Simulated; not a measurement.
# Ba2O9Nb5, r2SCAN: a self-consistent calculation at fixed positions

Program: an electronic-structure code (development build), plane waves with its own PAW datasets. The cell is strained, with displaced atoms. It was generated, and needn't be a real material.

## Input

Lengths are in Å, energies in eV and positions fractional. Keys for the starting density, mixing and convergence are left out.

```yaml
crystal:
  lattice:
    - [4.271228, 0.004124, -0.009418]
    - [0.004124, 4.257601, 0.027465]
    - [-0.027605, 0.080504, 12.525315]
  atoms:
    - { symbol: Ba, position: [0.003724, 0.981948, 0.164506] }
    - { symbol: Ba, position: [0.041641, 0.993981, 0.83148] }
    - { symbol: O, position: [0.477988, 0.473125, 0.158839] }
    - { symbol: O, position: [0.518524, 0.513224, 0.829428] }
    - { symbol: O, position: [0.978135, 0.987745, 0.496725] }
    - { symbol: Nb, position: [0.006091, 0.485636, 0.500034] }
    - { symbol: Nb, position: [0.491143, 0.005485, 0.506406] }
    - { symbol: O, position: [0.490156, 0.002764, 0.001489] }
    - { symbol: O, position: [0.012799, 0.490849, 0.003866] }
    - { symbol: Nb, position: [0.512796, 0.499764, 0.001312] }
    - { symbol: O, position: [0.490316, 0.997051, 0.338] }
    - { symbol: O, position: [0.010316, 0.498037, 0.335475] }
    - { symbol: O, position: [0.491333, 0.012556, 0.676426] }
    - { symbol: O, position: [0.99089, 0.513107, 0.669429] }
    - { symbol: Nb, position: [0.470123, 0.494723, 0.3468] }
    - { symbol: Nb, position: [0.514636, 0.504079, 0.672003] }
kpoints:
  mp_grid: { grid: [4, 4, 2], shift: [0.5, 0.5, 0.5] }
magnetization:
  spin_polarized: false
scf:
  occupations: { method: fermi_dirac }
  lower_state_search: "off"
hamiltonian:
  pseudopotentials: { kind: paw }
  xc: r2scan
basis:
  ecutwfc: 500
```

## Result

- Free energy: -39884.7375 eV per cell, -2492.7961 eV per atom (its zero depends on the PAW datasets)
- Energy extrapolated to zero smearing: -39884.6745 eV per cell
- Valence electrons: 139
- k-points at the start of the run: 16
- Spin: not polarised

Electrons near each atom are the smooth valence density's integral over a sphere (radii in Å: Ba 1.40, O 0.95, Nb 1.40). The spheres may overlap, only waves up to 11 Å⁻¹ are summed, and the values aren't ionic charges.

| Atom | Electrons |
|---|---|
| Ba 1 | 7.33 |
| Ba 2 | 7.35 |
| O 3 | 5.69 |
| O 4 | 5.75 |
| O 5 | 5.80 |
| Nb 6 | 11.65 |
| Nb 7 | 11.61 |
| O 8 | 5.70 |
| O 9 | 5.69 |
| Nb 10 | 11.45 |
| O 11 | 5.75 |
| O 12 | 5.79 |
| O 13 | 5.76 |
| O 14 | 5.76 |
| Nb 15 | 11.53 |
| Nb 16 | 11.64 |

Long-wave Fourier components of the smooth valence density, as the integral over the cell of the density times exp(-iG·r), in electrons:

| h k l | d, Å | Re | Im |
|---|---|---|---|
| 0 0 1 | 12.524 | -15.8 | 1.53 |
| 0 0 2 | 6.262 | 15.5 | 0.07 |
| 1 0 0 | 4.271 | -21.5 | -3.44 |
| 0 1 0 | 4.257 | -21.4 | -0.81 |
| 0 0 3 | 4.175 | 12.9 | -6.64 |
| 1 0 -1 | 4.048 | -1.94 | 1.68 |
| 0 1 1 | 4.047 | -5.40 | 0.34 |
| 1 0 1 | 4.037 | -7.24 | -1.38 |
| 0 1 -1 | 4.015 | -3.03 | 0.61 |
| 0 1 2 | 3.542 | 3.43 | -1.69 |
| 1 0 -2 | 3.536 | 2.04 | 0.96 |
| 1 0 2 | 3.521 | 6.60 | 0.70 |
| 0 1 -2 | 3.500 | 4.32 | -0.81 |
| 0 0 4 | 3.131 | 9.84 | 0.42 |

This state isn't known to be the ground state.
